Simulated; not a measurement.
# Se4Bi8, a composed functional: a self-consistent calculation at fixed positions

Program: an electronic-structure code (development build), plane waves with its own PAW datasets. The cell is a known structure type with other elements put in, then strained and with its atoms displaced. It was generated, and needn't be a real material.

## Input

Lengths are in Å, energies in eV and positions fractional. Keys for the starting density, mixing and convergence are left out.

```yaml
crystal:
  lattice:
    - [6.990399, 0.000709, 0.002701]
    - [0.000709, 6.973577, -0.001498]
    - [0.002701, -0.001498, 6.997263]
  atoms:
    - { symbol: Se, position: [0.000612, 0.004219, 0.989954] }
    - { symbol: Se, position: [0.518941, 0.002102, 0.502498] }
    - { symbol: Se, position: [0.502826, 0.500426, 0.993827] }
    - { symbol: Se, position: [0.99728, 0.496018, 0.497499] }
    - { symbol: Bi, position: [0.367623, 0.369257, 0.37554] }
    - { symbol: Bi, position: [0.131313, 0.62127, 0.872538] }
    - { symbol: Bi, position: [0.876862, 0.124063, 0.627995] }
    - { symbol: Bi, position: [0.634887, 0.862535, 0.1218] }
    - { symbol: Bi, position: [0.625852, 0.622538, 0.629377] }
    - { symbol: Bi, position: [0.863958, 0.363535, 0.128385] }
    - { symbol: Bi, position: [0.132, 0.870227, 0.368968] }
    - { symbol: Bi, position: [0.37232, 0.120832, 0.873577] }
kpoints:
  mp_grid: { grid: [3, 3, 3], shift: [0.5, 0.0, 0.0] }
magnetization:
  spin_polarized: false
scf:
  occupations: { method: fermi_dirac }
  lower_state_search: "off"
hamiltonian:
  pseudopotentials: { kind: paw }
  xc: { exchange: { rpbe: 0.29, pbe: 0.71 }, correlation: pbe }
basis:
  ecutwfc: 420
```

## Result

- Free energy: -121089.2491 eV per cell, -10090.7708 eV per atom (its zero depends on the PAW datasets)
- Energy extrapolated to zero smearing: -121089.1531 eV per cell
- Valence electrons: 184
- k-points at the start of the run: 14
- Spin: not polarised

Electrons near each atom are the smooth valence density's integral over a sphere (radii in Å: Se 1.40, Bi 1.40). The spheres may overlap, only waves up to 11 Å⁻¹ are summed, and the values aren't ionic charges.

| Atom | Electrons |
|---|---|
| Se 1 | 15.04 |
| Se 2 | 15.01 |
| Se 3 | 15.05 |
| Se 4 | 15.02 |
| Bi 5 | 12.76 |
| Bi 6 | 12.75 |
| Bi 7 | 12.80 |
| Bi 8 | 12.77 |
| Bi 9 | 12.78 |
| Bi 10 | 12.77 |
| Bi 11 | 12.75 |
| Bi 12 | 12.76 |

Long-wave Fourier components of the smooth valence density, as its integral over the cell times exp(-iG·r), in electrons:

| h k l | d, Å | Re | Im |
|---|---|---|---|
| 0 0 1 | 6.997 | 0.47 | 1.81 |
| 1 0 0 | 6.990 | 0.00 | 1.97 |
| 0 1 0 | 6.974 | -0.07 | -0.97 |
| 1 0 1 | 4.947 | -0.23 | -1.06 |
| 1 0 -1 | 4.944 | -0.71 | 0.05 |
| 0 1 -1 | 4.941 | 0.45 | 0.23 |
| 0 1 1 | 4.938 | 0.36 | 1.46 |
| 1 1 0 | 4.938 | 1.09 | -0.29 |
| 1 -1 0 | 4.936 | 0.93 | 2.18 |
| 1 -1 1 | 4.035 | 22.8 | 0.37 |
| 1 1 1 | 4.035 | 23.8 | -1.45 |
| 1 1 -1 | 4.034 | 23.6 | -2.86 |
| 1 -1 -1 | 4.032 | 24.4 | -2.01 |
| 0 0 2 | 3.499 | 45.4 | 2.41 |

This state isn't known to be the ground state.
